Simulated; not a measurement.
# Ag, r2SCAN: a self-consistent calculation at fixed positions

Program: an electronic-structure code (development build), plane waves with its own PAW datasets. The system is an isolated atom, molecule or cluster in a periodic box.

## Input

Lengths are in Å, energies in eV and positions fractional. Keys for the starting density, mixing and convergence are left out.

```yaml
crystal:
  lattice:
    - [8.91059, 0.0, 0.0]
    - [0.0, 8.91059, 0.0]
    - [0.0, 0.0, 8.91059]
  atoms:
    - { symbol: Ag, position: [0.5, 0.5, 0.5], spin: 1.0 }
kpoints:
  mp_grid: { grid: [1, 1, 1], shift: [0.0, 0.0, 0.0] }
magnetization:
  spin_polarized: true
scf:
  occupations: { method: fermi_dirac }
hamiltonian:
  pseudopotentials: { kind: paw }
  xc: r2scan
basis:
  ecutwfc: 500
```

## Result

- Free energy: -7601.0851 eV per cell, -7601.0851 eV per atom (its zero depends on the PAW datasets)
- Energy extrapolated to zero smearing: -7601.0846 eV per cell
- Valence electrons: 19
- k-points at the start of the run: 1
- Spin: collinear
- Total spin moment of the cell: about -1.0 μB

Electrons near each atom are the smooth valence density's integral over a sphere (radii in Å: Ag 1.40). The spheres may overlap, only waves up to 11 Å⁻¹ are summed, and the values aren't ionic charges. The spin moments are the program's own, from other spheres that don't overlap.

| Atom | Electrons | Spin moment, μB |
|---|---|---|
| Ag 1 | 17.81 | -0.99 |

Long-wave Fourier components of the smooth valence density, as its integral over the cell times exp(-iG·r), in electrons:

| h k l | d, Å | Re | Im |
|---|---|---|---|
| 0 0 1 | 8.911 | -18.0 | 0.00 |
| 0 1 0 | 8.911 | -18.0 | 0.00 |
| 1 0 0 | 8.911 | -18.0 | 0.00 |
| 0 1 1 | 6.301 | 17.1 | 0.00 |
| 0 1 -1 | 6.301 | 17.1 | 0.00 |
| 1 0 1 | 6.301 | 17.1 | 0.00 |
| 1 0 -1 | 6.301 | 17.1 | 0.00 |
| 1 1 0 | 6.301 | 17.1 | 0.00 |
| 1 -1 0 | 6.301 | 17.1 | 0.00 |
| 1 1 1 | 5.144 | -16.3 | 0.00 |
| 1 1 -1 | 5.144 | -16.3 | 0.00 |
| 1 -1 1 | 5.144 | -16.3 | 0.00 |
| 1 -1 -1 | 5.144 | -16.3 | 0.00 |
| 0 0 2 | 4.455 | 15.6 | 0.00 |

This state isn't known to be the ground state.
